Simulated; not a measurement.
# Al4Au4, r2SCAN with spin-orbit coupling: a self-consistent calculation at fixed positions

Program: an electronic-structure code (development build), plane waves with its own PAW datasets. The cell matches entry 1523318 of the Crystallography Open Database, at 0.979 times its volume per atom.

## Input

Lengths are in Å, energies in eV and positions fractional. Keys for the starting density, mixing and convergence are left out.

```yaml
crystal:
  lattice:
    - [6.354141, 0.0, 0.0]
    - [0.0, 3.304852, 0.0]
    - [-0.344008, 0.0, 6.27084]
  atoms:
    - { symbol: Al, position: [0.318, 0.25, 0.9211] }
    - { symbol: Al, position: [0.682, 0.75, 0.0789] }
    - { symbol: Au, position: [0.4737, 0.25, 0.3092] }
    - { symbol: Au, position: [0.5263, 0.75, 0.6908] }
    - { symbol: Au, position: [0.0076, 0.25, 0.1871] }
    - { symbol: Au, position: [0.9924, 0.75, 0.8129] }
    - { symbol: Al, position: [0.8215, 0.25, 0.5492] }
    - { symbol: Al, position: [0.1785, 0.75, 0.4508] }
kpoints:
  mp_grid: { grid: [3, 5, 3], shift: [0.0, 0.0, 0.0] }
magnetization:
  noncollinear: true
  spin_orbit: true
scf:
  occupations: { method: fermi_dirac, width: 0.0796 }
hamiltonian:
  pseudopotentials: { kind: paw_fr }
  xc: r2scan
basis:
  ecutwfc: 500
```

## Result

- Free energy: -54718.6774 eV per cell, -6839.8347 eV per atom (its zero depends on the PAW datasets)
- Energy extrapolated to zero smearing: -54718.6628 eV per cell
- Valence electrons: 88
- k-points at the start of the run: 15
- Spin: spinor wavefunctions, with every site's spin moment under 0.01 μB

Electrons near each atom are the smooth valence density's integral over a sphere (radii in Å: Al 1.40, Au 1.40). The spheres may overlap, only waves up to 11 Å⁻¹ are summed, and the values aren't ionic charges.

| Atom | Electrons |
|---|---|
| Al 1 | 2.23 |
| Al 2 | 2.23 |
| Au 3 | 18.10 |
| Au 4 | 18.10 |
| Au 5 | 18.12 |
| Au 6 | 18.12 |
| Al 7 | 2.33 |
| Al 8 | 2.33 |

Long-wave Fourier components of the smooth valence density, as its integral over the cell times exp(-iG·r), in electrons:

| h k l | d, Å | Re | Im |
|---|---|---|---|
| 1 0 0 | 6.345 | 0.49 | 0.00 |
| 0 0 1 | 6.271 | 0.43 | 0.00 |
| 1 0 -1 | 4.587 | 25.9 | 0.00 |
| 1 0 1 | 4.343 | 14.5 | 0.00 |
| 2 0 0 | 3.172 | 46.2 | 0.00 |
| 0 0 2 | 3.135 | -33.6 | 0.00 |
| 1 1 0 | 2.931 | -4.80 | 0.00 |
| 1 -1 0 | 2.931 | 4.80 | 0.00 |
| 0 1 1 | 2.924 | -41.8 | 0.00 |
| 0 1 -1 | 2.924 | 41.8 | 0.00 |
| 2 0 -1 | 2.895 | -3.50 | 0.00 |
| 1 0 -2 | 2.874 | -2.08 | 0.00 |
| 2 0 1 | 2.770 | 5.10 | 0.00 |
| 1 0 2 | 2.752 | 2.92 | 0.00 |

This state isn't known to be the ground state.
